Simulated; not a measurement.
# Zr4N4Se2, r2SCAN: a self-consistent calculation at fixed positions

Program: an electronic-structure code (development build), plane waves with its own PAW datasets. The cell is a known structure type with other elements put in, then strained and with its atoms displaced. It was generated, and needn't be a real material.

## Input

Lengths are in Å, energies in eV and positions fractional. Keys for the starting density, mixing and convergence are left out.

```yaml
crystal:
  lattice:
    - [3.739829, 0.008058, -0.038476]
    - [-1.862936, 3.19747, 0.023152]
    - [-0.13658, 0.016043, 13.231356]
  atoms:
    - { symbol: Zr, position: [0.300477, 0.638953, 0.906934] }
    - { symbol: Zr, position: [0.64494, 0.321444, 0.389687] }
    - { symbol: Zr, position: [0.351887, 0.687007, 0.610708] }
    - { symbol: Zr, position: [0.658743, 0.315536, 0.104836] }
    - { symbol: "N", position: [0.349969, 0.649828, 0.082427] }
    - { symbol: "N", position: [0.705912, 0.377877, 0.575083] }
    - { symbol: "N", position: [0.370987, 0.681318, 0.42241] }
    - { symbol: "N", position: [0.637578, 0.329747, 0.912456] }
    - { symbol: Se, position: [0.004054, 0.011933, 0.252944] }
    - { symbol: Se, position: [0.008179, 0.006615, 0.749951] }
kpoints:
  mp_grid: { grid: [6, 6, 2], shift: [0.5, 0.5, 0.0] }
magnetization:
  spin_polarized: false
scf:
  occupations: { method: fermi_dirac }
  lower_state_search: "off"
hamiltonian:
  pseudopotentials: { kind: paw }
  xc: r2scan
basis:
  ecutwfc: 500
```

## Result

- Free energy: -29292.5195 eV per cell, -2929.2519 eV per atom (its zero depends on the PAW datasets)
- Energy extrapolated to zero smearing: -29292.5099 eV per cell
- Valence electrons: 100
- k-points at the start of the run: 36
- Spin: not polarised

Electrons near each atom are the smooth valence density's integral over a sphere (radii in Å: Zr 1.40, N 1.02, Se 1.40). The spheres may overlap, only waves up to 11 Å⁻¹ are summed, and the values aren't ionic charges.

| Atom | Electrons |
|---|---|
| Zr 1 | 10.14 |
| Zr 2 | 10.10 |
| Zr 3 | 10.00 |
| Zr 4 | 10.07 |
| N 5 | 4.99 |
| N 6 | 4.92 |
| N 7 | 4.94 |
| N 8 | 4.96 |
| Se 9 | 15.31 |
| Se 10 | 15.26 |

Long-wave Fourier components of the smooth valence density, as the integral over the cell of the density times exp(-iG·r), in electrons:

| h k l | d, Å | Re | Im |
|---|---|---|---|
| 0 0 1 | 13.229 | 0.40 | -0.57 |
| 0 0 2 | 6.615 | -9.38 | 0.30 |
| 0 0 3 | 4.410 | 2.64 | 0.43 |
| 0 0 4 | 3.307 | -5.64 | 0.44 |
| 1 0 0 | 3.235 | 1.48 | -0.91 |
| 1 -1 0 | 3.223 | 4.32 | 0.58 |
| 0 1 0 | 3.201 | 2.77 | -1.58 |
| 1 0 -1 | 3.155 | -6.71 | -3.39 |
| 1 -1 -1 | 3.145 | 5.20 | 0.67 |
| 1 0 1 | 3.131 | 7.60 | -0.15 |
| 1 -1 1 | 3.118 | -6.06 | 0.23 |
| 0 1 1 | 3.113 | -8.90 | -2.24 |
| 0 1 -1 | 3.110 | 6.34 | -0.65 |
| 1 0 -2 | 2.925 | -29.0 | 0.09 |

This state isn't known to be the ground state.
